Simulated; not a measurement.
# Ti4C2Se2, r2SCAN0: a self-consistent calculation at fixed positions

Program: an electronic-structure code (development build), plane waves with its own PAW datasets. The cell is a known structure type with other elements put in, then strained and with its atoms displaced. It was generated, and needn't be a real material.

## Input

Lengths are in Å, energies in eV and positions fractional. Keys for the starting density, mixing and convergence are left out.

```yaml
crystal:
  lattice:
    - [1.594063, 2.765486, 0.00135]
    - [-1.654335, 2.800285, -0.033468]
    - [0.121484, -0.064699, 11.336611]
  atoms:
    - { symbol: Ti, position: [0.331022, 0.315604, 0.096914] }
    - { symbol: Ti, position: [0.649672, 0.680434, 0.597756] }
    - { symbol: Ti, position: [0.344403, 0.323228, 0.389803] }
    - { symbol: Ti, position: [0.62586, 0.722067, 0.899147] }
    - { symbol: C, position: [0.976821, 0.992199, 0.988725] }
    - { symbol: C, position: [0.98732, 0.997442, 0.498594] }
    - { symbol: Se, position: [0.66193, 0.640238, 0.244541] }
    - { symbol: Se, position: [0.359832, 0.315349, 0.756306] }
kpoints:
  mp_grid: { grid: [4, 4, 1], shift: [0, 0, 0] }
magnetization:
  spin_polarized: false
scf:
  occupations: { method: fermi_dirac }
hamiltonian:
  pseudopotentials: { kind: paw }
  xc: r2scan0
basis:
  ecutwfc: 500
```

## Result

The hybrid ran on the mesh above. Its free energy and density were then corrected to a 6×6×2 mesh, by adding the change that an r2SCAN run showed between the two meshes.

- Free energy: -21478.3709 eV per cell, -2684.7964 eV per atom (its zero depends on the PAW datasets)
- Valence electrons: 88
- k-points at the start of the run: 10
- Spin: not polarised

Electrons near each atom are the smooth valence density's integral over a sphere (radii in Å: Ti 1.40, C 1.06, Se 1.40). The spheres may overlap, only waves up to 11 Å⁻¹ are summed, and the values aren't ionic charges.

| Atom | Electrons |
|---|---|
| Ti 1 | 11.26 |
| Ti 2 | 11.18 |
| Ti 3 | 11.23 |
| Ti 4 | 11.56 |
| C 5 | 3.97 |
| C 6 | 3.88 |
| Se 7 | 15.64 |
| Se 8 | 15.59 |

Long-wave Fourier components of the smooth valence density, as its integral over the cell times exp(-iG·r), in electrons:

| h k l | d, Å | Re | Im |
|---|---|---|---|
| 0 0 1 | 11.334 | 1.59 | -0.25 |
| 0 0 2 | 5.667 | -9.30 | 1.31 |
| 0 0 3 | 3.778 | -1.32 | 1.13 |
| 0 0 4 | 2.833 | 2.66 | -1.91 |
| 0 1 0 | 2.831 | -16.2 | -0.85 |
| 1 1 0 | 2.782 | -18.3 | -0.11 |
| 1 0 0 | 2.779 | -23.5 | 0.08 |
| 0 1 -1 | 2.763 | -1.44 | -3.80 |
| 0 1 1 | 2.731 | 3.64 | 3.64 |
| 1 1 -1 | 2.709 | 3.90 | 1.45 |
| 1 0 1 | 2.707 | 2.96 | -2.77 |
| 1 1 1 | 2.695 | -7.06 | -0.43 |
| 1 0 -1 | 2.691 | -4.60 | 0.85 |
| 0 1 -2 | 2.558 | 10.7 | 0.77 |

This state isn't known to be the ground state.
